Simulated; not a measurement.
# CeB6, r2SCAN: a self-consistent calculation at fixed positions

Program: an electronic-structure code (development build), plane waves with its own PAW datasets. The cell is disordered. It was generated, and needn't be a real material.

## Input

Lengths are in Å, energies in eV and positions fractional. Keys for the starting density, mixing and convergence are left out.

```yaml
crystal:
  lattice:
    - [3.77762, 0.491236, -0.071486]
    - [-0.033356, 4.240486, 0.445463]
    - [-0.566599, -1.158968, 4.667531]
  atoms:
    - { symbol: Ce, position: [0.92043, 0.903231, 0.557883] }
    - { symbol: B, position: [0.357803, 0.290493, 0.460266] }
    - { symbol: B, position: [0.747525, 0.716085, 0.015725] }
    - { symbol: B, position: [0.984538, 0.353731, 0.18042] }
    - { symbol: B, position: [0.090074, 0.436907, 0.843083] }
    - { symbol: B, position: [0.543144, 0.286296, 0.982854] }
    - { symbol: B, position: [0.392113, 0.617239, 0.248314] }
kpoints:
  mp_grid: { grid: [5, 4, 4], shift: [0.5, 0.5, 0.5] }
magnetization:
  spin_polarized: false
scf:
  occupations: { method: gaussian, width: 0.0187 }
  lower_state_search: standard
hamiltonian:
  pseudopotentials: { kind: paw }
  xc: r2scan
basis:
  ecutwfc: 500
```

## Result

- Free energy: -7523.7672 eV per cell, -1074.8239 eV per atom (its zero depends on the PAW datasets)
- Energy extrapolated to zero smearing: -7523.7670 eV per cell
- Valence electrons: 30
- k-points at the start of the run: 40
- Spin: not polarised

Electrons near each atom are the smooth valence density's integral over a sphere (radii in Å: Ce 1.40, B 1.15). The spheres may overlap, only waves up to 11 Å⁻¹ are summed, and the values aren't ionic charges.

| Atom | Electrons |
|---|---|
| Ce 1 | 9.55 |
| B 2 | 2.79 |
| B 3 | 2.79 |
| B 4 | 3.09 |
| B 5 | 3.01 |
| B 6 | 2.81 |
| B 7 | 2.89 |

Long-wave Fourier components of the smooth valence density, as the integral over the cell of the density times exp(-iG·r), in electrons:

| h k l | d, Å | Re | Im |
|---|---|---|---|
| 0 0 1 | 4.742 | -3.17 | -0.04 |
| 0 1 0 | 4.204 | 0.03 | 1.16 |
| 1 0 0 | 3.740 | 4.55 | 1.97 |
| 0 1 -1 | 3.350 | -4.93 | -4.59 |
| 1 0 -1 | 3.180 | -2.07 | -2.16 |
| 0 1 1 | 2.974 | -5.31 | 0.18 |
| 1 1 0 | 2.941 | -0.32 | 4.80 |
| 1 1 -1 | 2.763 | -0.07 | -3.03 |
| 1 0 1 | 2.742 | -3.38 | 2.34 |
| 1 -1 0 | 2.667 | 4.34 | 0.68 |
| 0 0 2 | 2.371 | 2.59 | -1.09 |
| 1 -1 -1 | 2.357 | -3.72 | -0.35 |
| 1 1 1 | 2.300 | -3.13 | -2.84 |
| 1 -1 1 | 2.293 | -1.77 | 0.86 |

This state isn't known to be the ground state. Spin polarisation was switched off, and a magnetic state may lie much lower.
